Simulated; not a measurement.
# PdGe, PBE: a self-consistent calculation at fixed positions

Program: an electronic-structure code (development build), plane waves with its own PAW datasets. The cell is a crystal's, with a point defect. It was generated, and needn't be a real material.

## Input

Lengths are in Å, energies in eV and positions fractional. Keys for the starting density, mixing and convergence are left out.

```yaml
crystal:
  lattice:
    - [3.230742, -0.022491, -0.024996]
    - [-0.022491, 3.227437, 0.075257]
    - [-0.024996, 0.075257, 3.11187]
  atoms:
    - { symbol: Pd, position: [0.994858, 0.016556, 0.01232] }
    - { symbol: Ge, position: [0.503906, 0.509021, 0.477128] }
kpoints:
  mp_grid: { grid: [6, 6, 6], shift: [0.0, 0.0, 0.0] }
magnetization:
  spin_polarized: false
scf:
  occupations: { method: fermi_dirac }
  lower_state_search: "off"
hamiltonian:
  pseudopotentials: { kind: paw }
  xc: pbe
basis:
  ecutwfc: 420
```

## Result

- Free energy: -11268.2978 eV per cell, -5634.1489 eV per atom (its zero depends on the PAW datasets)
- Energy extrapolated to zero smearing: -11268.2738 eV per cell
- Valence electrons: 32
- k-points at the start of the run: 112
- Spin: not polarised

Electrons near each atom are the smooth valence density's integral over a sphere (radii in Å: Pd 1.40, Ge 1.40). The spheres may overlap, only waves up to 11 Å⁻¹ are summed, and the values aren't ionic charges.

| Atom | Electrons |
|---|---|
| Pd 1 | 17.31 |
| Ge 2 | 12.87 |

Long-wave Fourier components of the smooth valence density, as its integral over the cell times exp(-iG·r), in electrons:

| h k l | d, Å | Re | Im |
|---|---|---|---|
| 1 0 0 | 3.230 | 2.30 | 0.65 |
| 0 1 0 | 3.224 | 2.24 | -0.71 |
| 0 0 1 | 3.109 | 2.23 | -2.35 |
| 1 -1 0 | 2.297 | 16.9 | 1.48 |
| 0 1 1 | 2.293 | 16.8 | -0.92 |
| 1 1 0 | 2.267 | 16.7 | -1.28 |
| 1 0 -1 | 2.257 | 16.6 | -0.37 |
| 1 0 1 | 2.223 | 16.4 | 0.54 |
| 0 1 -1 | 2.187 | 16.0 | -1.76 |
| 1 -1 -1 | 1.888 | -0.33 | 2.20 |
| 1 1 1 | 1.852 | -0.37 | -1.39 |
| 1 1 -1 | 1.812 | -0.24 | 1.53 |
| 1 -1 1 | 1.810 | -0.32 | -0.80 |
| 2 0 0 | 1.615 | 11.1 | 0.03 |

This state isn't known to be the ground state.
